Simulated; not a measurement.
# Cs4S4Ho2, PBE: a self-consistent calculation at fixed positions

Program: an electronic-structure code (development build), plane waves with its own PAW datasets. The cell is a known structure type with other elements put in, then strained and with its atoms displaced. It was generated, and needn't be a real material.

## Input

Lengths are in Å, energies in eV and positions fractional. Keys for the starting density, mixing and convergence are left out.

```yaml
crystal:
  lattice:
    - [-0.043445, -0.009214, 6.80854]
    - [7.783816, -0.036732, -0.048459]
    - [3.878577, 7.296307, -3.438307]
  atoms:
    - { symbol: Cs, position: [0.128499, 0.200567, 0.290375] }
    - { symbol: Cs, position: [0.866823, 0.798484, 0.692669] }
    - { symbol: Cs, position: [0.392057, 0.474331, 0.714461] }
    - { symbol: Cs, position: [0.624124, 0.529734, 0.295693] }
    - { symbol: S, position: [0.861264, 0.299288, 0.797673] }
    - { symbol: S, position: [0.131713, 0.704898, 0.239451] }
    - { symbol: S, position: [0.599261, 0.089707, 0.212803] }
    - { symbol: S, position: [0.416005, 0.909928, 0.82995] }
    - { symbol: Ho, position: [0.228926, 0.021041, 0.976184] }
    - { symbol: Ho, position: [0.729457, 0.03291, 0.981883] }
kpoints:
  mp_grid: { grid: [3, 3, 3], shift: [0.5, 0.5, 0.5] }
magnetization:
  spin_polarized: false
scf:
  occupations: { method: fermi_dirac }
  lower_state_search: "off"
hamiltonian:
  pseudopotentials: { kind: paw }
  xc: pbe
basis:
  ecutwfc: 420
```

## Result

- Free energy: -48938.2621 eV per cell, -4893.8262 eV per atom (its zero depends on the PAW datasets)
- Energy extrapolated to zero smearing: -48937.5652 eV per cell
- Valence electrons: 102
- k-points at the start of the run: 14
- Spin: not polarised

Electrons near each atom are the smooth valence density's integral over a sphere (radii in Å: Cs 1.40, S 1.32, Ho 1.40). The spheres may overlap, only waves up to 11 Å⁻¹ are summed, and the values aren't ionic charges.

| Atom | Electrons |
|---|---|
| Cs 1 | 6.69 |
| Cs 2 | 6.68 |
| Cs 3 | 6.71 |
| Cs 4 | 6.69 |
| S 5 | 5.42 |
| S 6 | 5.23 |
| S 7 | 5.29 |
| S 8 | 5.44 |
| Ho 9 | 19.07 |
| Ho 10 | 19.20 |

Long-wave Fourier components of the smooth valence density, as its integral over the cell times exp(-iG·r), in electrons:

| h k l | d, Å | Re | Im |
|---|---|---|---|
| 0 0 1 | 7.310 | 35.8 | 4.01 |
| 0 1 0 | 6.897 | 33.6 | -6.11 |
| 0 1 1 | 6.843 | 37.0 | -3.43 |
| 1 0 -1 | 6.178 | 0.34 | 0.40 |
| 1 0 0 | 6.165 | -2.68 | 1.23 |
| 1 -1 -1 | 5.157 | -7.68 | 0.04 |
| 1 1 0 | 5.093 | 3.91 | -0.35 |
| 1 -1 0 | 4.222 | 0.09 | -0.46 |
| 1 -1 -2 | 4.205 | -2.97 | 3.68 |
| 1 1 -1 | 4.195 | 1.78 | -2.13 |
| 1 1 1 | 4.162 | -0.29 | -1.31 |
| 0 1 -1 | 4.148 | 38.1 | -10.1 |
| 0 1 2 | 4.113 | 39.6 | 3.72 |
| 1 0 -2 | 3.968 | -1.75 | 0.85 |

This state isn't known to be the ground state.
